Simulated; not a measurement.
# YSb, r2SCAN: a self-consistent calculation at fixed positions

Program: an electronic-structure code (development build), plane waves with its own PAW datasets. The cell is a known structure type with other elements put in, at an estimated volume. It was generated, and needn't be a real material.

## Input

Lengths are in Å, energies in eV and positions fractional. Keys for the starting density, mixing and convergence are left out.

```yaml
crystal:
  lattice:
    - [0.0, 3.126639, 3.126639]
    - [3.126639, 0.0, 3.126639]
    - [3.126639, 3.126639, 0.0]
  atoms:
    - { symbol: "Y", position: [0.0, 0.0, 0.0] }
    - { symbol: Sb, position: [0.5, 0.5, 0.5] }
kpoints:
  mp_grid: { grid: [5, 5, 5], shift: [0.0, 0.0, 0.0] }
magnetization:
  spin_polarized: false
scf:
  occupations: { method: gaussian, width: 0.0514 }
  lower_state_search: "off"
hamiltonian:
  pseudopotentials: { kind: paw }
  xc: r2scan
basis:
  ecutwfc: 500
```

## Result

- Free energy: -10361.6550 eV per cell, -5180.8275 eV per atom (its zero depends on the PAW datasets)
- Energy extrapolated to zero smearing: -10361.6543 eV per cell
- Valence electrons: 26
- k-points at the start of the run: 10
- Spin: not polarised

Electrons near each atom are the smooth valence density's integral over a sphere (radii in Å: Y 1.40, Sb 1.40). The spheres may overlap, only waves up to 11 Å⁻¹ are summed, and the values aren't ionic charges.

| Atom | Electrons |
|---|---|
| Y 1 | 8.75 |
| Sb 2 | 13.32 |

Long-wave Fourier components of the smooth valence density, as its integral over the cell times exp(-iG·r), in electrons:

| h k l | d, Å | Re | Im |
|---|---|---|---|
| 0 0 1 | 3.610 | -4.06 | 0.00 |
| 0 1 0 | 3.610 | -4.06 | 0.00 |
| 1 0 0 | 3.610 | -4.06 | 0.00 |
| 1 1 1 | 3.610 | -4.06 | 0.00 |
| 0 1 1 | 3.127 | 14.6 | 0.00 |
| 1 0 1 | 3.127 | 14.6 | 0.00 |
| 1 1 0 | 3.127 | 14.6 | 0.00 |
| 0 1 -1 | 2.211 | 9.95 | 0.00 |
| 1 0 -1 | 2.211 | 9.95 | 0.00 |
| 1 1 2 | 2.211 | 9.95 | 0.00 |
| 1 2 1 | 2.211 | 9.95 | 0.00 |
| 1 -1 0 | 2.211 | 9.95 | 0.00 |
| 2 1 1 | 2.211 | 9.95 | 0.00 |
| 0 1 2 | 1.885 | -2.81 | 0.00 |

This state isn't known to be the ground state.
